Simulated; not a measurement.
# Cs2H6B6, revPBE: a self-consistent calculation at fixed positions

Program: an electronic-structure code (development build), plane waves with its own PAW datasets. The cell is strained, with displaced atoms. It was generated, and needn't be a real material.

## Input

Lengths are in Å, energies in eV and positions fractional. Keys for the starting density, mixing and convergence are left out.

```yaml
crystal:
  lattice:
    - [-0.082989, 4.848596, 4.955968]
    - [4.829762, -0.008581, 4.88156]
    - [4.763839, 4.708264, 0.057342]
  atoms:
    - { symbol: Cs, position: [0.255764, 0.247628, 0.265631] }
    - { symbol: Cs, position: [0.750921, 0.741352, 0.766239] }
    - { symbol: H, position: [0.755857, 0.246041, 0.224826] }
    - { symbol: H, position: [0.227675, 0.766447, 0.253578] }
    - { symbol: H, position: [0.223371, 0.77555, 0.750228] }
    - { symbol: H, position: [0.746829, 0.242542, 0.759292] }
    - { symbol: H, position: [0.232615, 0.253462, 0.751928] }
    - { symbol: H, position: [0.751105, 0.781226, 0.227236] }
    - { symbol: B, position: [0.87952, 0.114453, 0.136258] }
    - { symbol: B, position: [0.127887, 0.87373, 0.124262] }
    - { symbol: B, position: [0.122441, 0.880795, 0.849284] }
    - { symbol: B, position: [0.862139, 0.114104, 0.882564] }
    - { symbol: B, position: [0.132615, 0.122801, 0.870033] }
    - { symbol: B, position: [0.875929, 0.872131, 0.122691] }
kpoints:
  mp_grid: { grid: [3, 3, 4], shift: [0.5, 0.5, 0.0] }
magnetization:
  spin_polarized: false
scf:
  occupations: { method: fermi_dirac }
  lower_state_search: "off"
hamiltonian:
  pseudopotentials: { kind: paw }
  xc: revpbe
basis:
  ecutwfc: 420
```

## Result

- Free energy: -12393.8034 eV per cell, -885.2717 eV per atom (its zero depends on the PAW datasets)
- Energy extrapolated to zero smearing: -12393.8034 eV per cell
- Valence electrons: 42
- k-points at the start of the run: 19
- Spin: not polarised

Electrons near each atom are the smooth valence density's integral over a sphere (radii in Å: Cs 1.40, H 0.66, B 1.15). The spheres may overlap, only waves up to 11 Å⁻¹ are summed, and the values aren't ionic charges.

| Atom | Electrons |
|---|---|
| Cs 1 | 6.70 |
| Cs 2 | 6.70 |
| H 3 | 0.88 |
| H 4 | 0.87 |
| H 5 | 0.98 |
| H 6 | 0.83 |
| H 7 | 0.84 |
| H 8 | 0.90 |
| B 9 | 3.71 |
| B 10 | 3.69 |
| B 11 | 3.70 |
| B 12 | 3.67 |
| B 13 | 3.54 |
| B 14 | 3.81 |

Long-wave Fourier components of the smooth valence density, as its integral over the cell times exp(-iG·r), in electrons:

| h k l | d, Å | Re | Im |
|---|---|---|---|
| 1 0 0 | 5.700 | 10.6 | 0.04 |
| 0 1 0 | 5.585 | 11.0 | 0.19 |
| 1 1 1 | 5.569 | 10.6 | 0.36 |
| 0 0 1 | 5.482 | 10.4 | 0.16 |
| 1 1 0 | 4.889 | -0.47 | 0.40 |
| 0 1 1 | 4.837 | -0.58 | 0.77 |
| 1 0 1 | 4.780 | -0.42 | 1.89 |
| 2 1 1 | 3.465 | 9.08 | -0.68 |
| 1 -1 0 | 3.453 | 9.73 | -0.70 |
| 1 0 -1 | 3.443 | 9.06 | 1.07 |
| 1 2 1 | 3.433 | 9.25 | 0.02 |
| 0 1 -1 | 3.372 | 9.23 | 0.92 |
| 1 1 2 | 3.348 | 8.21 | -1.39 |
| 2 1 0 | 2.972 | 1.75 | 0.26 |

This state isn't known to be the ground state.
